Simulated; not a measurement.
# Ge4Yb8, PBE: a self-consistent calculation at fixed positions

Program: an electronic-structure code (development build), plane waves with its own PAW datasets. The cell matches entry 1531858 of the Crystallography Open Database, at 1.017 times its volume per atom.

## Input

Lengths are in Å, energies in eV and positions fractional. Keys for the starting density, mixing and convergence are left out.

```yaml
crystal:
  lattice:
    - [7.61005, 0.0, 0.0]
    - [0.0, 4.849433, 0.0]
    - [0.0, 0.0, 9.073328]
  atoms:
    - { symbol: Ge, position: [0.2527, 0.25, 0.394] }
    - { symbol: Ge, position: [0.2473, 0.75, 0.894] }
    - { symbol: Ge, position: [0.7527, 0.25, 0.106] }
    - { symbol: Ge, position: [0.7473, 0.75, 0.606] }
    - { symbol: Yb, position: [0.02094, 0.25, 0.68091] }
    - { symbol: Yb, position: [0.47906, 0.75, 0.18091] }
    - { symbol: Yb, position: [0.52094, 0.25, 0.81909] }
    - { symbol: Yb, position: [0.97906, 0.75, 0.31909] }
    - { symbol: Yb, position: [0.15515, 0.25, 0.07414] }
    - { symbol: Yb, position: [0.34485, 0.75, 0.57414] }
    - { symbol: Yb, position: [0.65515, 0.25, 0.42586] }
    - { symbol: Yb, position: [0.84485, 0.75, 0.92586] }
kpoints:
  mp_grid: { grid: [3, 4, 2], shift: [0.5, 0.5, 0.5] }
magnetization:
  spin_polarized: false
scf:
  occupations: { method: fermi_dirac }
  lower_state_search: "off"
hamiltonian:
  pseudopotentials: { kind: paw }
  xc: pbe
basis:
  ecutwfc: 420
```

## Result

- Free energy: -127547.3310 eV per cell, -10628.9443 eV per atom (its zero depends on the PAW datasets)
- Energy extrapolated to zero smearing: -127547.0433 eV per cell
- Valence electrons: 248
- k-points at the start of the run: 4
- Spin: not polarised

Electrons near each atom are the smooth valence density's integral over a sphere (radii in Å: Ge 1.40, Yb 1.40). The spheres may overlap, only waves up to 11 Å⁻¹ are summed, and the values aren't ionic charges.

| Atom | Electrons |
|---|---|
| Ge 1 | 12.90 |
| Ge 2 | 12.90 |
| Ge 3 | 12.90 |
| Ge 4 | 12.90 |
| Yb 5 | 21.99 |
| Yb 6 | 21.99 |
| Yb 7 | 21.99 |
| Yb 8 | 21.99 |
| Yb 9 | 22.05 |
| Yb 10 | 22.05 |
| Yb 11 | 22.05 |
| Yb 12 | 22.05 |

Long-wave Fourier components of the smooth valence density, as its integral over the cell times exp(-iG·r), in electrons:

| h k l | d, Å | Re | Im |
|---|---|---|---|
| 1 0 1 | 5.831 | 7.89 | 0.00 |
| 1 0 -1 | 5.831 | 7.89 | 0.00 |
| 0 0 2 | 4.537 | 7.30 | 0.00 |
| 0 1 1 | 4.277 | 7.00 | 0.00 |
| 0 1 -1 | 4.277 | -7.00 | 0.00 |
| 1 0 2 | 3.897 | -13.9 | 0.00 |
| 1 0 -2 | 3.897 | 13.9 | 0.00 |
| 2 0 0 | 3.805 | 0.10 | 0.00 |
| 1 1 1 | 3.728 | -15.9 | 0.00 |
| 1 1 -1 | 3.728 | -15.9 | 0.00 |
| 1 -1 1 | 3.728 | 15.9 | 0.00 |
| 1 -1 -1 | 3.728 | 15.9 | 0.00 |
| 2 0 1 | 3.509 | -12.1 | 0.00 |
| 2 0 -1 | 3.509 | 12.1 | 0.00 |

This state isn't known to be the ground state.
